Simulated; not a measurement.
# Sr12P16, r2SCAN: a self-consistent calculation at fixed positions

Program: an electronic-structure code (development build), plane waves with its own PAW datasets. The cell is strained, with displaced atoms. It was generated, and needn't be a real material.

## Input

Lengths are in Å, energies in eV and positions fractional. Keys for the starting density, mixing and convergence are left out.

```yaml
crystal:
  lattice:
    - [-7.049561, 0.000577, -2.916049]
    - [-7.011629, -0.010313, 8.655251]
    - [0.012089, 8.646759, 2.884725]
  atoms:
    - { symbol: Sr, position: [0.889146, 0.133045, 0.028717] }
    - { symbol: Sr, position: [0.399557, 0.617736, 0.015025] }
    - { symbol: Sr, position: [0.020893, 0.501054, 0.493339] }
    - { symbol: Sr, position: [0.511231, 0.999395, 0.498951] }
    - { symbol: P, position: [0.528147, 0.332145, 0.017199] }
    - { symbol: P, position: [0.967713, 0.827722, 0.981874] }
    - { symbol: P, position: [0.738153, 0.404524, 0.998391] }
    - { symbol: P, position: [0.262038, 0.914129, 0.983118] }
    - { symbol: P, position: [0.861991, 0.78754, 0.494532] }
    - { symbol: P, position: [0.355059, 0.30634, 0.487006] }
    - { symbol: P, position: [0.613552, 0.700892, 0.509193] }
    - { symbol: P, position: [0.136081, 0.203954, 0.51489] }
    - { symbol: Sr, position: [0.66294, 0.807498, 0.202811] }
    - { symbol: Sr, position: [0.186013, 0.311959, 0.171688] }
    - { symbol: Sr, position: [0.807684, 0.689158, 0.822482] }
    - { symbol: Sr, position: [0.329198, 0.145933, 0.828659] }
    - { symbol: Sr, position: [0.533354, 0.453876, 0.671075] }
    - { symbol: Sr, position: [0.020141, 0.947793, 0.674924] }
    - { symbol: Sr, position: [0.685908, 0.312352, 0.302661] }
    - { symbol: Sr, position: [0.223965, 0.777472, 0.334295] }
    - { symbol: P, position: [0.938154, 0.388877, 0.8288] }
    - { symbol: P, position: [0.417757, 0.881237, 0.858044] }
    - { symbol: P, position: [0.573472, 0.115894, 0.140893] }
    - { symbol: P, position: [0.093958, 0.64267, 0.199749] }
    - { symbol: P, position: [0.592183, 0.576932, 0.336049] }
    - { symbol: P, position: [0.086054, 0.081216, 0.351686] }
    - { symbol: P, position: [0.663768, 0.177394, 0.640138] }
    - { symbol: P, position: [0.131037, 0.658622, 0.680426] }
kpoints:
  mp_grid: { grid: [3, 2, 2], shift: [0.0, 0.5, 0.5] }
magnetization:
  spin_polarized: false
scf:
  occupations: { method: gaussian, width: 0.0183 }
  lower_state_search: "off"
hamiltonian:
  pseudopotentials: { kind: paw }
  xc: r2scan
basis:
  ecutwfc: 500
```

## Result

- Free energy: -54832.3722 eV per cell, -1958.2990 eV per atom (its zero depends on the PAW datasets)
- Energy extrapolated to zero smearing: -54832.3722 eV per cell
- Valence electrons: 200
- k-points at the start of the run: 6
- Spin: not polarised

Electrons near each atom are the smooth valence density's integral over a sphere (radii in Å: Sr 1.40, P 1.39). The spheres may overlap, only waves up to 11 Å⁻¹ are summed, and the values aren't ionic charges.

| Atom | Electrons |
|---|---|
| Sr 1 | 8.13 |
| Sr 2 | 8.10 |
| Sr 3 | 8.12 |
| Sr 4 | 8.06 |
| P 5 | 5.07 |
| P 6 | 4.49 |
| P 7 | 5.06 |
| P 8 | 5.23 |
| P 9 | 4.65 |
| P 10 | 4.63 |
| P 11 | 4.63 |
| P 12 | 4.64 |
| Sr 13 | 8.15 |
| Sr 14 | 8.05 |
| Sr 15 | 8.12 |
| Sr 16 | 8.13 |
| Sr 17 | 8.08 |
| Sr 18 | 8.09 |
| Sr 19 | 8.17 |
| Sr 20 | 8.20 |
| P 21 | 4.48 |
| P 22 | 5.27 |
| P 23 | 4.57 |
| P 24 | 4.61 |
| P 25 | 4.60 |
| P 26 | 4.53 |
| P 27 | 4.44 |
| P 28 | 4.52 |

Long-wave Fourier components of the smooth valence density, as the integral over the cell of the density times exp(-iG·r), in electrons:

| h k l | d, Å | Re | Im |
|---|---|---|---|
| 0 1 0 | 10.209 | -1.42 | 1.93 |
| 0 0 1 | 8.649 | -1.49 | -3.28 |
| 0 1 1 | 7.828 | 0.36 | 0.66 |
| 1 0 0 | 7.156 | -4.35 | 0.78 |
| 1 1 0 | 7.040 | 2.20 | -0.61 |
| 1 0 -1 | 6.174 | -1.94 | -2.27 |
| 0 1 -1 | 5.812 | 3.40 | -5.78 |
| 1 1 -1 | 5.462 | 12.9 | -1.65 |
| 1 1 1 | 5.458 | 12.2 | -8.59 |
| 1 -1 0 | 5.125 | 4.27 | -12.3 |
| 1 -1 -1 | 5.121 | -16.2 | -3.33 |
| 0 2 0 | 5.104 | -15.3 | -0.65 |
| 0 2 1 | 5.099 | -5.49 | 16.2 |
| 1 0 1 | 5.028 | -2.46 | 4.93 |

This state isn't known to be the ground state.
